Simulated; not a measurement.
# YO2Ru3, a composed functional: a self-consistent calculation at fixed positions

Program: an electronic-structure code (development build), plane waves with its own PAW datasets. The cell is a known structure type with other elements put in, at an estimated volume. It was generated, and needn't be a real material.

## Input

Lengths are in Å, energies in eV and positions fractional. Keys for the starting density, mixing and convergence are left out.

```yaml
crystal:
  lattice:
    - [5.479212, 0.0, 0.0]
    - [-2.739606, 4.745142, 0.0]
    - [0.0, 0.0, 3.027012]
  atoms:
    - { symbol: "Y", position: [0.0, 0.0, 0.0] }
    - { symbol: O, position: [0.3333, 0.6667, 0.0] }
    - { symbol: O, position: [0.6666, 0.3333, 0.0] }
    - { symbol: Ru, position: [0.5, 0.0, 0.5] }
    - { symbol: Ru, position: [0.5, 0.5, 0.5] }
    - { symbol: Ru, position: [0.0, 0.5, 0.5] }
kpoints:
  mp_grid: { grid: [2, 2, 4], shift: [0, 0, 0] }
magnetization:
  spin_polarized: false
scf:
  occupations: { method: fermi_dirac }
hamiltonian:
  pseudopotentials: { kind: paw }
  xc:
    exchange: hjs_pbesol
    correlation: pbesol
    exx: { coeff: 0.24, omega: 0.212 }
total_charge: 1
basis:
  ecutwfc: 420
```

## Result

The hybrid ran on the mesh above. Its free energy and density were then corrected to a 4×4×6 mesh, by adding the change that a PBEsol run showed between the two meshes.

- Free energy: -22454.2187 eV per cell, -3742.3698 eV per atom (its zero depends on the PAW datasets)
- Valence electrons: 70
- k-points at the start of the run: 9
- Spin: not polarised

Electrons near each atom are the smooth valence density's integral over a sphere (radii in Å: Y 1.40, O 0.95, Ru 1.40). The spheres may overlap, only waves up to 11 Å⁻¹ are summed, and the values aren't ionic charges.

| Atom | Electrons |
|---|---|
| Y 1 | 8.80 |
| O 2 | 5.64 |
| O 3 | 5.64 |
| Ru 4 | 15.13 |
| Ru 5 | 15.13 |
| Ru 6 | 15.13 |

Long-wave Fourier components of the smooth valence density, as its integral over the cell times exp(-iG·r), in electrons:

| h k l | d, Å | Re | Im |
|---|---|---|---|
| 0 1 0 | 4.745 | -10.3 | 0.00 |
| 1 0 0 | 4.745 | -10.3 | 0.00 |
| 1 -1 0 | 4.745 | -10.3 | 0.00 |
| 0 0 1 | 3.027 | -15.4 | 0.00 |
| 1 1 0 | 2.740 | 3.75 | 0.00 |
| 1 -2 0 | 2.740 | 3.75 | 0.00 |
| 2 -1 0 | 2.740 | 3.75 | 0.01 |
| 0 1 1 | 2.552 | 8.47 | 0.00 |
| 0 1 -1 | 2.552 | 8.47 | 0.00 |
| 1 0 1 | 2.552 | 8.47 | 0.00 |
| 1 0 -1 | 2.552 | 8.47 | 0.00 |
| 1 -1 1 | 2.552 | 8.47 | 0.00 |
| 1 -1 -1 | 2.552 | 8.47 | 0.00 |
| 0 2 0 | 2.373 | 22.3 | 0.00 |

This state isn't known to be the ground state.
